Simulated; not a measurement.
# Ta, ωPBEh: a self-consistent calculation at fixed positions

Program: an electronic-structure code (development build), plane waves with its own PAW datasets. The cell is a known structure type with other elements put in, then strained and with its atoms displaced. It was generated, and needn't be a real material.

## Input

Lengths are in Å, energies in eV and positions fractional. Keys for the starting density, mixing and convergence are left out.

```yaml
crystal:
  lattice:
    - [1.528234, 0.844605, 1.937617]
    - [-1.488691, 0.834573, 1.911481]
    - [0.011083, -1.743008, 1.953091]
  atoms:
    - { symbol: Ta, position: [0.039135, 0.975938, 0.014173] }
kpoints:
  mp_grid: { grid: [5, 5, 5], shift: [0, 0, 0] }
magnetization:
  spin_polarized: false
scf:
  occupations: { method: fermi_dirac }
hamiltonian:
  pseudopotentials: { kind: paw }
  xc: wpbeh
basis:
  ecutwfc: 420
```

## Result

The hybrid ran on the mesh above. Its free energy and density were then corrected to a 7×8×7 mesh, by adding the change that a PBE run showed between the two meshes.

- Free energy: -9922.0372 eV per cell, -9922.0372 eV per atom (its zero depends on the PAW datasets)
- Valence electrons: 13
- k-points at the start of the run: 63
- Spin: not polarised

Electrons near each atom are the smooth valence density's integral over a sphere (radii in Å: Ta 1.40). The spheres may overlap, only waves up to 11 Å⁻¹ are summed, and the values aren't ionic charges.

| Atom | Electrons |
|---|---|
| Ta 1 | 12.00 |

Long-wave Fourier components of the smooth valence density, as its integral over the cell times exp(-iG·r), in electrons:

| h k l | d, Å | Re | Im |
|---|---|---|---|
| 1 0 0 | 2.386 | 4.64 | -1.16 |
| 0 0 1 | 2.379 | 4.76 | -0.42 |
| 0 1 0 | 2.347 | 4.60 | 0.70 |
| 1 0 1 | 1.960 | 3.07 | -1.07 |
| 0 1 1 | 1.937 | 3.16 | 0.20 |
| 1 1 1 | 1.933 | 3.04 | -0.56 |
| 1 1 0 | 1.908 | 3.03 | -0.29 |
| 1 -1 0 | 1.508 | 1.48 | -0.62 |
| 1 0 -1 | 1.500 | 1.57 | -0.25 |
| 0 1 -1 | 1.491 | 1.50 | 0.37 |
| 1 1 2 | 1.276 | 0.67 | -0.19 |
| 1 -1 1 | 1.274 | 0.52 | -0.28 |
| 1 -1 -1 | 1.273 | 0.56 | -0.18 |
| 2 1 1 | 1.270 | 0.61 | -0.28 |

This state isn't known to be the ground state.
